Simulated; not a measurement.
# CsBH4, B3LYP: a self-consistent calculation at fixed positions

Program: an electronic-structure code (development build), plane waves with its own PAW datasets. The cell is a known structure type with other elements put in, then strained and with its atoms displaced. It was generated, and needn't be a real material.

## Input

Lengths are in Å, energies in eV and positions fractional. Keys for the starting density, mixing and convergence are left out.

```yaml
crystal:
  lattice:
    - [2.514081, 2.490063, -0.044277]
    - [2.608998, -2.589298, 0.101283]
    - [-0.041521, 0.110845, -3.817459]
  atoms:
    - { symbol: Cs, position: [0.996721, 0.020513, 0.016435] }
    - { symbol: B, position: [0.509974, 0.472115, 0.488076] }
    - { symbol: H, position: [0.499807, 0.238126, 0.660835] }
    - { symbol: H, position: [0.505535, 0.707953, 0.677805] }
    - { symbol: H, position: [0.240574, 0.47204, 0.339113] }
    - { symbol: H, position: [0.716401, 0.468097, 0.355886] }
kpoints:
  mp_grid: { grid: [3, 3, 3], shift: [0, 0, 0] }
magnetization:
  spin_polarized: false
scf:
  occupations: { method: cold, width: 0.0146 }
hamiltonian:
  pseudopotentials: { kind: paw }
  xc: b3lyp
basis:
  ecutwfc: 420
```

## Result

The hybrid ran on the mesh above. Its free energy and density were then corrected to a 5×5×5 mesh, by adding the change that a BLYP run showed between the two meshes.

- Free energy: -5905.2412 eV per cell, -984.2069 eV per atom (its zero depends on the PAW datasets)
- Valence electrons: 16
- k-points at the start of the run: 14
- Spin: not polarised

Electrons near each atom are the smooth valence density's integral over a sphere (radii in Å: Cs 1.40, B 1.15, H 0.66). The spheres may overlap, only waves up to 11 Å⁻¹ are summed, and the values aren't ionic charges.

| Atom | Electrons |
|---|---|
| Cs 1 | 6.86 |
| B 2 | 4.52 |
| H 3 | 0.91 |
| H 4 | 0.92 |
| H 5 | 0.91 |
| H 6 | 1.15 |

Long-wave Fourier components of the smooth valence density, as its integral over the cell times exp(-iG·r), in electrons:

| h k l | d, Å | Re | Im |
|---|---|---|---|
| 0 0 1 | 3.812 | 0.60 | -0.51 |
| 0 1 0 | 3.671 | 0.47 | -1.19 |
| 1 0 0 | 3.538 | 0.35 | 0.23 |
| 0 1 -1 | 2.721 | 4.83 | -0.71 |
| 1 0 1 | 2.627 | 4.13 | -1.34 |
| 0 1 1 | 2.574 | 3.77 | 1.03 |
| 1 0 -1 | 2.560 | 3.98 | 1.08 |
| 1 1 0 | 2.560 | 3.48 | -0.04 |
| 1 -1 0 | 2.535 | 3.36 | -0.06 |
| 1 -1 1 | 2.169 | 0.17 | 0.38 |
| 1 1 -1 | 2.145 | 0.07 | -0.04 |
| 1 1 1 | 2.105 | 0.10 | -0.35 |
| 1 -1 -1 | 2.058 | 0.06 | 0.52 |
| 0 0 2 | 1.906 | 0.13 | 0.13 |

This state isn't known to be the ground state.
